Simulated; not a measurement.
# Br8Pd2Ag4, r2SCAN: a self-consistent calculation at fixed positions

Program: an electronic-structure code (development build), plane waves with its own PAW datasets. The cell is a known structure type with other elements put in, at an estimated volume. It was generated, and needn't be a real material.

## Input

Lengths are in Å, energies in eV and positions fractional. Keys for the starting density, mixing and convergence are left out.

```yaml
crystal:
  lattice:
    - [5.308889, 4.236902, 0.0]
    - [5.308889, -4.236902, 0.0]
    - [0.0, 0.0, -8.502222]
  atoms:
    - { symbol: Br, position: [0.7716, 0.7716, 0.0] }
    - { symbol: Br, position: [0.7284, 0.7284, 0.5] }
    - { symbol: Br, position: [0.2284, 0.2284, 0.0] }
    - { symbol: Br, position: [0.2716, 0.2716, 0.5] }
    - { symbol: Pd, position: [0.0, 0.0, 0.0] }
    - { symbol: Pd, position: [0.5, 0.5, 0.5] }
    - { symbol: Ag, position: [0.9777, 0.5223, 0.75] }
    - { symbol: Ag, position: [0.5223, 0.9777, 0.25] }
    - { symbol: Ag, position: [0.0223, 0.4777, 0.25] }
    - { symbol: Ag, position: [0.4777, 0.0223, 0.75] }
    - { symbol: Br, position: [0.815, 0.185, 0.794] }
    - { symbol: Br, position: [0.685, 0.315, 0.294] }
    - { symbol: Br, position: [0.185, 0.815, 0.206] }
    - { symbol: Br, position: [0.315, 0.685, 0.706] }
kpoints:
  mp_grid: { grid: [3, 3, 2], shift: [0.0, 0.0, 0.0] }
magnetization:
  spin_polarized: false
scf:
  occupations: { method: gaussian, width: 0.0444 }
  lower_state_search: "off"
hamiltonian:
  pseudopotentials: { kind: paw }
  xc: r2scan
basis:
  ecutwfc: 500
```

## Result

- Free energy: -66735.9699 eV per cell, -4766.8550 eV per atom (its zero depends on the PAW datasets)
- Energy extrapolated to zero smearing: -66735.9699 eV per cell
- Valence electrons: 168
- k-points at the start of the run: 8
- Spin: not polarised

Electrons near each atom are the smooth valence density's integral over a sphere (radii in Å: Br 1.40, Pd 1.40, Ag 1.40). The spheres may overlap, only waves up to 11 Å⁻¹ are summed, and the values aren't ionic charges.

| Atom | Electrons |
|---|---|
| Br 1 | 6.13 |
| Br 2 | 6.13 |
| Br 3 | 6.13 |
| Br 4 | 6.13 |
| Pd 5 | 17.47 |
| Pd 6 | 17.47 |
| Ag 7 | 17.85 |
| Ag 8 | 17.85 |
| Ag 9 | 17.85 |
| Ag 10 | 17.85 |
| Br 11 | 6.19 |
| Br 12 | 6.19 |
| Br 13 | 6.19 |
| Br 14 | 6.19 |

Long-wave Fourier components of the smooth valence density, as its integral over the cell times exp(-iG·r), in electrons:

| h k l | d, Å | Re | Im |
|---|---|---|---|
| 1 1 0 | 5.309 | -33.9 | 0.00 |
| 0 1 1 | 5.225 | 35.7 | 0.00 |
| 0 1 -1 | 5.225 | 35.7 | 0.00 |
| 1 0 1 | 5.225 | 35.7 | 0.00 |
| 1 0 -1 | 5.225 | 35.7 | 0.00 |
| 0 0 2 | 4.251 | -30.0 | 0.00 |
| 1 -1 0 | 4.237 | -24.6 | 0.00 |
| 1 -1 1 | 3.792 | 4.81 | 0.00 |
| 1 -1 -1 | 3.792 | -4.81 | 0.00 |
| 0 1 2 | 3.578 | 7.22 | 0.00 |
| 0 1 -2 | 3.578 | -7.22 | 0.00 |
| 1 0 2 | 3.578 | -7.22 | 0.00 |
| 1 0 -2 | 3.578 | 7.22 | 0.00 |
| 1 1 2 | 3.318 | 54.7 | 0.00 |

This state isn't known to be the ground state.
